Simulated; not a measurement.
# Au3P2O8, r2SCAN: a self-consistent calculation at fixed positions

Program: an electronic-structure code (development build), plane waves with its own PAW datasets. The cell is a known structure type with other elements put in, at an estimated volume. It was generated, and needn't be a real material.

## Input

Lengths are in Å, energies in eV and positions fractional. Keys for the starting density, mixing and convergence are left out.

```yaml
crystal:
  lattice:
    - [5.102781, 0.0, 0.0]
    - [2.033161, 5.173999, 0.0]
    - [0.340636, 1.982557, 6.182058]
  atoms:
    - { symbol: Au, position: [0.0, 0.0, 0.0] }
    - { symbol: Au, position: [0.29117, 0.24661, 0.30896] }
    - { symbol: Au, position: [0.70883, 0.75339, 0.69104] }
    - { symbol: P, position: [0.34286, 0.35759, 0.74501] }
    - { symbol: P, position: [0.65714, 0.64241, 0.25499] }
    - { symbol: O, position: [0.8464, 0.3443, 0.3389] }
    - { symbol: O, position: [0.1536, 0.6557, 0.6611] }
    - { symbol: O, position: [0.3324, 0.6515, 0.1695] }
    - { symbol: O, position: [0.6676, 0.3485, 0.8305] }
    - { symbol: O, position: [0.2303, 0.2274, 0.0049] }
    - { symbol: O, position: [0.7697, 0.7726, 0.9951] }
    - { symbol: O, position: [0.3786, 0.1498, 0.6334] }
    - { symbol: O, position: [0.6214, 0.8502, 0.3666] }
kpoints:
  mp_grid: { grid: [4, 4, 3], shift: [0.5, 0.5, 0.0] }
magnetization:
  spin_polarized: false
scf:
  occupations: { method: fermi_dirac }
  lower_state_search: "off"
hamiltonian:
  pseudopotentials: { kind: paw }
  xc: r2scan
basis:
  ecutwfc: 500
```

## Result

- Free energy: -45548.0763 eV per cell, -3503.6982 eV per atom (its zero depends on the PAW datasets)
- Energy extrapolated to zero smearing: -45548.0038 eV per cell
- Valence electrons: 115
- k-points at the start of the run: 24
- Spin: not polarised

Electrons near each atom are the smooth valence density's integral over a sphere (radii in Å: Au 1.40, P 1.39, O 0.95). The spheres may overlap, only waves up to 11 Å⁻¹ are summed, and the values aren't ionic charges.

| Atom | Electrons |
|---|---|
| Au 1 | 18.00 |
| Au 2 | 18.01 |
| Au 3 | 18.01 |
| P 4 | 8.24 |
| P 5 | 8.24 |
| O 6 | 5.87 |
| O 7 | 5.87 |
| O 8 | 5.71 |
| O 9 | 5.71 |
| O 10 | 5.77 |
| O 11 | 5.77 |
| O 12 | 5.99 |
| O 13 | 5.99 |

Long-wave Fourier components of the smooth valence density, as its integral over the cell times exp(-iG·r), in electrons:

| h k l | d, Å | Re | Im |
|---|---|---|---|
| 0 0 1 | 6.182 | 7.50 | 0.00 |
| 0 1 0 | 4.927 | 7.84 | 0.00 |
| 1 0 0 | 4.739 | -1.40 | 0.00 |
| 0 1 1 | 4.598 | -5.30 | 0.00 |
| 1 1 0 | 4.294 | -21.5 | 0.00 |
| 1 1 1 | 3.927 | 16.8 | 0.00 |
| 1 0 -1 | 3.887 | 34.0 | 0.00 |
| 0 1 -1 | 3.382 | 25.9 | 0.00 |
| 1 1 -1 | 3.228 | 26.5 | 0.00 |
| 0 0 2 | 3.091 | -9.82 | 0.00 |
| 0 1 2 | 3.075 | 40.2 | 0.00 |
| 1 -1 0 | 2.921 | 33.4 | 0.00 |
| 1 -1 -1 | 2.901 | 6.75 | 0.00 |
| 1 1 2 | 2.797 | 20.3 | 0.00 |

This state isn't known to be the ground state.
